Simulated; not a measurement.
# ErV2, PBE: a self-consistent calculation at fixed positions

Program: an electronic-structure code (development build), plane waves with its own PAW datasets. The cell is a known structure type with other elements put in, then strained and with its atoms displaced. It was generated, and needn't be a real material.

## Input

Lengths are in Å, energies in eV and positions fractional. Keys for the starting density, mixing and convergence are left out.

```yaml
crystal:
  lattice:
    - [2.514357, 4.393369, 0.226953]
    - [-2.441958, 4.35157, 0.009139]
    - [0.207722, 0.129993, 4.896024]
  atoms:
    - { symbol: Er, position: [0.997354, 0.02245, 0.003852] }
    - { symbol: V, position: [0.338583, 0.381255, 0.514584] }
    - { symbol: V, position: [0.702367, 0.666893, 0.476583] }
kpoints:
  mp_grid: { grid: [4, 4, 4], shift: [0.0, 0.5, 0.5] }
magnetization:
  spin_polarized: false
scf:
  occupations: { method: fermi_dirac }
  lower_state_search: "off"
hamiltonian:
  pseudopotentials: { kind: paw }
  xc: pbe
basis:
  ecutwfc: 420
```

## Result

- Free energy: -17905.5722 eV per cell, -5968.5241 eV per atom (its zero depends on the PAW datasets)
- Energy extrapolated to zero smearing: -17905.1373 eV per cell
- Valence electrons: 48
- k-points at the start of the run: 32
- Spin: not polarised

Electrons near each atom are the smooth valence density's integral over a sphere (radii in Å: Er 1.40, V 1.40). The spheres may overlap, only waves up to 11 Å⁻¹ are summed, and the values aren't ionic charges.

| Atom | Electrons |
|---|---|
| Er 1 | 19.78 |
| V 2 | 11.64 |
| V 3 | 11.64 |

Long-wave Fourier components of the smooth valence density, as its integral over the cell times exp(-iG·r), in electrons:

| h k l | d, Å | Re | Im |
|---|---|---|---|
| 0 0 1 | 4.877 | -3.09 | -1.05 |
| 1 1 0 | 4.367 | 8.47 | 0.39 |
| 1 0 0 | 4.326 | 9.07 | 1.38 |
| 0 1 0 | 4.277 | 4.65 | -0.53 |
| 1 0 1 | 3.412 | 24.9 | -1.06 |
| 1 1 1 | 3.342 | 21.2 | -3.82 |
| 0 1 -1 | 3.296 | 24.4 | -3.44 |
| 1 1 -1 | 3.172 | 23.9 | -4.38 |
| 0 1 1 | 3.141 | 26.7 | -3.94 |
| 1 0 -1 | 3.086 | 19.8 | -0.20 |
| 2 1 0 | 2.523 | 25.9 | -7.02 |
| 1 2 0 | 2.494 | 24.9 | -9.15 |
| 1 -1 0 | 2.471 | 26.2 | 2.30 |
| 0 0 2 | 2.438 | 26.4 | 0.17 |

This state isn't known to be the ground state.
